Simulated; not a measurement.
# Nd2Rh4, PBE: a self-consistent calculation at fixed positions

Program: an electronic-structure code (development build), plane waves with its own PAW datasets. The cell is strained, with displaced atoms. It was generated, and needn't be a real material.

## Input

Lengths are in Å, energies in eV and positions fractional. Keys for the starting density, mixing and convergence are left out.

```yaml
crystal:
  lattice:
    - [-0.030302, 3.708769, 3.709986]
    - [3.723455, -0.037326, 3.71701]
    - [3.703468, 3.695806, -0.017339]
  atoms:
    - { symbol: Nd, position: [0.979109, 0.971501, 0.030438] }
    - { symbol: Nd, position: [0.239883, 0.218215, 0.259261] }
    - { symbol: Rh, position: [0.625767, 0.629077, 0.636346] }
    - { symbol: Rh, position: [0.128377, 0.627868, 0.646858] }
    - { symbol: Rh, position: [0.634702, 0.645301, 0.105117] }
    - { symbol: Rh, position: [0.640046, 0.127012, 0.607953] }
kpoints:
  mp_grid: { grid: [4, 4, 4], shift: [0.5, 0.0, 0.5] }
magnetization:
  spin_polarized: false
scf:
  occupations: { method: fermi_dirac }
  lower_state_search: "off"
hamiltonian:
  pseudopotentials: { kind: paw }
  xc: pbe
basis:
  ecutwfc: 420
```

## Result

- Free energy: -40274.4510 eV per cell, -6712.4085 eV per atom (its zero depends on the PAW datasets)
- Energy extrapolated to zero smearing: -40273.9810 eV per cell
- Valence electrons: 96
- k-points at the start of the run: 32
- Spin: not polarised

Electrons near each atom are the smooth valence density's integral over a sphere (radii in Å: Nd 1.40, Rh 1.40). The spheres may overlap, only waves up to 11 Å⁻¹ are summed, and the values aren't ionic charges.

| Atom | Electrons |
|---|---|
| Nd 1 | 11.76 |
| Nd 2 | 11.74 |
| Rh 3 | 16.50 |
| Rh 4 | 16.50 |
| Rh 5 | 16.53 |
| Rh 6 | 16.48 |

Long-wave Fourier components of the smooth valence density, as the integral over the cell of the density times exp(-iG·r), in electrons:

| h k l | d, Å | Re | Im |
|---|---|---|---|
| 0 1 0 | 4.325 | -6.33 | 13.0 |
| 1 0 0 | 4.314 | -7.75 | 12.2 |
| 0 0 1 | 4.294 | -8.14 | 9.92 |
| 1 1 1 | 4.267 | -12.8 | -7.29 |
| 0 1 1 | 3.728 | -4.21 | -1.14 |
| 1 1 0 | 3.722 | -1.00 | 0.52 |
| 1 0 1 | 3.721 | 0.38 | -0.70 |
| 1 -1 0 | 2.652 | 10.8 | 0.65 |
| 0 1 -1 | 2.640 | 10.5 | 8.47 |
| 1 0 -1 | 2.638 | 10.5 | 1.77 |
| 1 2 1 | 2.630 | 9.75 | 1.43 |
| 2 1 1 | 2.623 | 10.4 | 3.59 |
| 1 1 2 | 2.616 | 10.2 | -0.44 |
| 1 -1 -1 | 2.256 | 16.6 | 14.6 |

This state isn't known to be the ground state. Spin polarisation was switched off, and a magnetic state may lie much lower.
